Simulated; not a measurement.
# N16Zn8Ge8, a composed functional: a self-consistent calculation at fixed positions

Program: an electronic-structure code (development build), plane waves with its own PAW datasets. The cell is strained, with displaced atoms. It was generated, and needn't be a real material.

## Input

Lengths are in Å, energies in eV and positions fractional. Keys for the starting density, mixing and convergence are left out.

```yaml
crystal:
  lattice:
    - [5.465296, -0.017534, -0.003449]
    - [-0.020707, 6.358359, -0.087697]
    - [-0.006569, -0.141437, 10.439665]
  atoms:
    - { symbol: "N", position: [0.071892, 0.108025, 0.173495] }
    - { symbol: "N", position: [0.090201, 0.108001, 0.680351] }
    - { symbol: "N", position: [0.929753, 0.875507, 0.439033] }
    - { symbol: "N", position: [0.942854, 0.872873, 0.935794] }
    - { symbol: "N", position: [0.419668, 0.612879, 0.429915] }
    - { symbol: "N", position: [0.42967, 0.618962, 0.927957] }
    - { symbol: "N", position: [0.570682, 0.391987, 0.180934] }
    - { symbol: "N", position: [0.57416, 0.388493, 0.680573] }
    - { symbol: Zn, position: [0.106866, 0.637101, 0.002922] }
    - { symbol: Zn, position: [0.094103, 0.625009, 0.502156] }
    - { symbol: Zn, position: [0.910127, 0.366361, 0.253389] }
    - { symbol: Zn, position: [0.910865, 0.365377, 0.742728] }
    - { symbol: Zn, position: [0.410141, 0.115019, 0.245428] }
    - { symbol: Zn, position: [0.405766, 0.120015, 0.750848] }
    - { symbol: Zn, position: [0.577655, 0.88272, 0.002875] }
    - { symbol: Zn, position: [0.573355, 0.889398, 0.49873] }
    - { symbol: Ge, position: [0.075945, 0.112651, 0.001304] }
    - { symbol: Ge, position: [0.074277, 0.123741, 0.503667] }
    - { symbol: Ge, position: [0.921139, 0.887821, 0.251127] }
    - { symbol: Ge, position: [0.915929, 0.869116, 0.740048] }
    - { symbol: Ge, position: [0.43422, 0.631779, 0.248306] }
    - { symbol: Ge, position: [0.424588, 0.616176, 0.760066] }
    - { symbol: Ge, position: [0.569395, 0.36409, 0.994706] }
    - { symbol: Ge, position: [0.600757, 0.379298, 0.498294] }
    - { symbol: "N", position: [0.093143, 0.636411, 0.188438] }
    - { symbol: "N", position: [0.071485, 0.649131, 0.700637] }
    - { symbol: "N", position: [0.893329, 0.36905, 0.44932] }
    - { symbol: "N", position: [0.908569, 0.360439, 0.944597] }
    - { symbol: "N", position: [0.376391, 0.151483, 0.432833] }
    - { symbol: "N", position: [0.403681, 0.123814, 0.944393] }
    - { symbol: "N", position: [0.589209, 0.860312, 0.193069] }
    - { symbol: "N", position: [0.576225, 0.869367, 0.700477] }
kpoints:
  mp_grid: { grid: [4, 3, 2], shift: [0.0, 0.0, 0.0] }
magnetization:
  spin_polarized: false
scf:
  occupations: { method: fermi_dirac, width: 0.0439 }
  lower_state_search: "off"
hamiltonian:
  pseudopotentials: { kind: paw }
  xc: { exchange: { rpbe: 0.83, pbe: 0.17 }, correlation: pbesol }
basis:
  ecutwfc: 420
```

## Result

- Free energy: -67259.8495 eV per cell, -2101.8703 eV per atom (its zero depends on the PAW datasets)
- Energy extrapolated to zero smearing: -67259.8495 eV per cell
- Valence electrons: 288
- k-points at the start of the run: 14
- Spin: not polarised

Electrons near each atom are the smooth valence density's integral over a sphere (radii in Å: N 1.02, Zn 1.40, Ge 1.40). The spheres may overlap, only waves up to 11 Å⁻¹ are summed, and the values aren't ionic charges.

| Atom | Electrons |
|---|---|
| N 1 | 5.16 |
| N 2 | 5.11 |
| N 3 | 4.99 |
| N 4 | 5.05 |
| N 5 | 5.01 |
| N 6 | 5.15 |
| N 7 | 5.03 |
| N 8 | 5.05 |
| Zn 9 | 12.15 |
| Zn 10 | 12.02 |
| Zn 11 | 11.77 |
| Zn 12 | 11.89 |
| Zn 13 | 12.01 |
| Zn 14 | 12.21 |
| Zn 15 | 11.99 |
| Zn 16 | 11.70 |
| Ge 17 | 14.36 |
| Ge 18 | 14.23 |
| Ge 19 | 13.93 |
| Ge 20 | 14.30 |
| Ge 21 | 14.25 |
| Ge 22 | 14.17 |
| Ge 23 | 13.93 |
| Ge 24 | 14.28 |
| N 25 | 4.95 |
| N 26 | 5.13 |
| N 27 | 5.18 |
| N 28 | 4.92 |
| N 29 | 5.02 |
| N 30 | 5.10 |
| N 31 | 5.12 |
| N 32 | 5.01 |

Long-wave Fourier components of the smooth valence density, as the integral over the cell of the density times exp(-iG·r), in electrons:

| h k l | d, Å | Re | Im |
|---|---|---|---|
| 0 0 1 | 10.437 | 0.48 | 0.33 |
| 0 1 0 | 6.356 | 4.44 | 0.53 |
| 0 1 -1 | 5.496 | 1.81 | 3.21 |
| 1 0 0 | 5.465 | -0.99 | -1.86 |
| 0 1 1 | 5.364 | 2.13 | 0.13 |
| 0 0 2 | 5.218 | 0.52 | -1.77 |
| 1 0 -1 | 4.844 | -4.23 | -4.54 |
| 1 0 1 | 4.839 | -3.37 | -3.03 |
| 1 -1 0 | 4.157 | 10.2 | -2.33 |
| 1 1 0 | 4.131 | 16.7 | -3.92 |
| 0 1 -2 | 4.088 | 0.48 | -8.81 |
| 0 1 2 | 3.980 | 0.37 | -15.1 |
| 1 -1 1 | 3.885 | 3.14 | 1.06 |
| 1 1 -1 | 3.866 | 3.08 | 3.63 |

This state isn't known to be the ground state.
